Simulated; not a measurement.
# Sb2Au2Na4, r2SCAN: a self-consistent calculation at fixed positions

Program: an electronic-structure code (development build), plane waves with its own PAW datasets. The cell is a known structure type with other elements put in, at an estimated volume, with no exact symmetry. It was generated, and needn't be a real material.

## Input

Lengths are in Å, energies in eV and positions fractional. Keys for the starting density, mixing and convergence are left out.

```yaml
crystal:
  lattice:
    - [4.71105118, 3.8396351, 0.02980551]
    - [4.66650516, -3.78497352, -0.01514588]
    - [-0.00922792, -0.03472101, -5.89884441]
  atoms:
    - { symbol: Sb, position: [0.225618, 0.766529, 0.751131] }
    - { symbol: Sb, position: [0.822866, 0.209543, 0.23329] }
    - { symbol: Au, position: [0.488049, 0.479854, 0.961453] }
    - { symbol: Au, position: [0.492252, 0.505645, 0.467829] }
    - { symbol: Na, position: [0.646094, 0.872467, 0.792383] }
    - { symbol: Na, position: [0.372405, 0.011738, 0.200028] }
    - { symbol: Na, position: [0.01413, 0.631786, 0.208724] }
    - { symbol: Na, position: [0.981527, 0.295124, 0.764525] }
kpoints:
  mp_grid: { grid: [3, 3, 3], shift: [0.0, 0.0, 0.0] }
magnetization:
  spin_polarized: false
scf:
  occupations: { method: tetrahedron }
  lower_state_search: "off"
hamiltonian:
  pseudopotentials: { kind: paw }
  xc: r2scan
basis:
  ecutwfc: 500
```

## Result

- Free energy: -45283.0616 eV per cell, -5660.3827 eV per atom (its zero depends on the PAW datasets)
- Valence electrons: 104
- k-points at the start of the run: 14
- Spin: not polarised

Electrons near each atom are the smooth valence density's integral over a sphere (radii in Å: Sb 1.40, Au 1.40, Na 1.40). The spheres may overlap, only waves up to 11 Å⁻¹ are summed, and the values aren't ionic charges.

| Atom | Electrons |
|---|---|
| Sb 1 | 13.37 |
| Sb 2 | 13.17 |
| Au 3 | 17.99 |
| Au 4 | 17.86 |
| Na 5 | 8.30 |
| Na 6 | 8.22 |
| Na 7 | 8.25 |
| Na 8 | 8.24 |

Long-wave Fourier components of the smooth valence density, as the integral over the cell of the density times exp(-iG·r), in electrons:

| h k l | d, Å | Re | Im |
|---|---|---|---|
| 1 0 0 | 5.949 | -20.0 | -2.39 |
| 0 0 1 | 5.899 | 8.70 | 1.04 |
| 0 1 0 | 5.882 | -22.7 | 2.20 |
| 1 1 0 | 4.689 | 34.8 | -4.21 |
| 1 0 -1 | 4.212 | -8.56 | 3.47 |
| 0 1 1 | 4.180 | -12.0 | -2.85 |
| 1 0 1 | 4.166 | 9.45 | -2.63 |
| 0 1 -1 | 4.150 | 17.3 | 0.05 |
| 1 -1 0 | 3.812 | -2.24 | 8.15 |
| 1 1 -1 | 3.676 | -7.98 | -0.19 |
| 1 1 1 | 3.665 | 0.02 | 3.78 |
| 1 -1 -1 | 3.219 | 9.58 | -7.25 |
| 1 -1 1 | 3.184 | -16.7 | 4.40 |
| 2 0 0 | 2.975 | 20.4 | 7.85 |

This state isn't known to be the ground state.
